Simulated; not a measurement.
# Cd2Se2, PBE: a self-consistent calculation at fixed positions

Program: an electronic-structure code (development build), plane waves with its own PAW datasets. The cell is strained, with displaced atoms. It was generated, and needn't be a real material.

## Input

Lengths are in Å, energies in eV and positions fractional. Keys for the starting density, mixing and convergence are left out.

```yaml
crystal:
  lattice:
    - [4.353411, -0.008647, -0.011589]
    - [-2.184194, 3.812462, 0.015858]
    - [-0.018919, 0.018971, 7.094797]
  atoms:
    - { symbol: Cd, position: [0.332659, 0.666227, 0.99409] }
    - { symbol: Cd, position: [0.649514, 0.325834, 0.49052] }
    - { symbol: Se, position: [0.323452, 0.660451, 0.385546] }
    - { symbol: Se, position: [0.688992, 0.316355, 0.887264] }
kpoints:
  mp_grid: { grid: [5, 5, 3], shift: [0.5, 0.5, 0.0] }
magnetization:
  spin_polarized: false
scf:
  occupations: { method: fermi_dirac }
  lower_state_search: "off"
hamiltonian:
  pseudopotentials: { kind: paw }
  xc: pbe
basis:
  ecutwfc: 420
```

## Result

- Free energy: -27449.4723 eV per cell, -6862.3681 eV per atom (its zero depends on the PAW datasets)
- Energy extrapolated to zero smearing: -27449.4722 eV per cell
- Valence electrons: 72
- k-points at the start of the run: 38
- Spin: not polarised

Electrons near each atom are the smooth valence density's integral over a sphere (radii in Å: Cd 1.40, Se 1.40). The spheres may overlap, only waves up to 11 Å⁻¹ are summed, and the values aren't ionic charges.

| Atom | Electrons |
|---|---|
| Cd 1 | 18.71 |
| Cd 2 | 18.69 |
| Se 3 | 15.06 |
| Se 4 | 15.07 |

Long-wave Fourier components of the smooth valence density, as its integral over the cell times exp(-iG·r), in electrons:

| h k l | d, Å | Re | Im |
|---|---|---|---|
| 0 0 1 | 7.095 | 0.13 | -0.53 |
| 0 1 0 | 3.808 | -26.4 | -1.23 |
| 1 -1 0 | 3.786 | -29.6 | 1.27 |
| 1 0 0 | 3.773 | -26.8 | -0.52 |
| 0 0 2 | 3.547 | 32.9 | 26.6 |
| 0 1 1 | 3.363 | 12.7 | 10.8 |
| 1 -1 -1 | 3.350 | -13.2 | 12.6 |
| 0 1 -1 | 3.348 | -11.8 | 8.49 |
| 1 0 -1 | 3.334 | 14.7 | -8.78 |
| 1 -1 1 | 3.330 | 8.34 | 10.2 |
| 1 0 1 | 3.329 | -10.8 | -7.13 |
| 0 1 2 | 2.603 | -11.8 | -10.8 |
| 1 -1 -2 | 2.598 | -12.3 | 12.6 |
| 0 1 -2 | 2.589 | -14.0 | 9.68 |

This state isn't known to be the ground state.
